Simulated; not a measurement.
# B3LiCa4C6, PBE: a self-consistent calculation at fixed positions

Program: an electronic-structure code (development build), plane waves with its own PAW datasets. The cell is a known structure type with other elements put in, then strained and with its atoms displaced. It was generated, and needn't be a real material.

## Input

Lengths are in Å, energies in eV and positions fractional. Keys for the starting density, mixing and convergence are left out.

```yaml
crystal:
  lattice:
    - [-3.418054, 3.454533, 3.42093]
    - [3.451813, -3.440294, 3.44045]
    - [3.39224, 3.41448, -3.406691]
  atoms:
    - { symbol: B, position: [0.995754, 0.498304, 0.495349] }
    - { symbol: B, position: [0.503763, 0.998611, 0.499504] }
    - { symbol: B, position: [0.504286, 0.502076, 0.001523] }
    - { symbol: Li, position: [3.9e-05, 0.999595, 0.00257] }
    - { symbol: Ca, position: [0.502513, 0.505796, 0.503239] }
    - { symbol: Ca, position: [0.499643, 0.998369, 0.000825] }
    - { symbol: Ca, position: [0.003832, 0.999716, 0.507301] }
    - { symbol: Ca, position: [0.005202, 0.503239, 0.00093] }
    - { symbol: C, position: [0.00053, 0.315406, 0.310218] }
    - { symbol: C, position: [0.317159, 0.005691, 0.319646] }
    - { symbol: C, position: [0.001596, 0.691395, 0.690082] }
    - { symbol: C, position: [0.68304, 0.997783, 0.690507] }
    - { symbol: C, position: [0.310993, 0.305407, 0.999524] }
    - { symbol: C, position: [0.682861, 0.688239, 0.99597] }
kpoints:
  mp_grid: { grid: [4, 4, 4], shift: [0.5, 0.0, 0.5] }
magnetization:
  spin_polarized: false
scf:
  occupations: { method: fermi_dirac }
  lower_state_search: "off"
hamiltonian:
  pseudopotentials: { kind: paw }
  xc: pbe
basis:
  ecutwfc: 420
```

## Result

- Free energy: -9435.1645 eV per cell, -673.9403 eV per atom (its zero depends on the PAW datasets)
- Energy extrapolated to zero smearing: -9434.9938 eV per cell
- Valence electrons: 76
- k-points at the start of the run: 32
- Spin: not polarised

Electrons near each atom are the smooth valence density's integral over a sphere (radii in Å: B 1.15, Li 1.40, Ca 1.40, C 1.06). The spheres may overlap, only waves up to 11 Å⁻¹ are summed, and the values aren't ionic charges.

| Atom | Electrons |
|---|---|
| B 1 | 4.52 |
| B 2 | 4.59 |
| B 3 | 4.47 |
| Li 4 | 3.83 |
| Ca 5 | 8.77 |
| Ca 6 | 8.78 |
| Ca 7 | 8.75 |
| Ca 8 | 8.74 |
| C 9 | 4.13 |
| C 10 | 4.12 |
| C 11 | 4.10 |
| C 12 | 4.14 |
| C 13 | 4.06 |
| C 14 | 4.15 |

Long-wave Fourier components of the smooth valence density, as its integral over the cell times exp(-iG·r), in electrons:

| h k l | d, Å | Re | Im |
|---|---|---|---|
| 0 1 0 | 4.870 | 2.18 | 0.50 |
| 1 -1 0 | 4.867 | 1.95 | 0.05 |
| 1 0 0 | 4.864 | 1.72 | -0.24 |
| 0 1 -1 | 4.844 | 2.31 | -0.46 |
| 0 0 1 | 4.830 | 2.00 | 0.48 |
| 1 0 -1 | 4.822 | 2.06 | -0.13 |
| 1 -1 1 | 3.434 | -10.6 | 0.84 |
| 1 1 -1 | 3.430 | -10.8 | 0.05 |
| 1 -1 -1 | 3.422 | -10.7 | -0.30 |
| 1 -2 0 | 2.811 | -5.85 | -0.41 |
| 1 1 0 | 2.810 | -6.46 | -0.35 |
| 1 -2 1 | 2.810 | -5.96 | 0.57 |
| 0 2 -1 | 2.809 | -6.27 | -0.08 |
| 2 -1 0 | 2.808 | -6.29 | -0.24 |

This state isn't known to be the ground state.
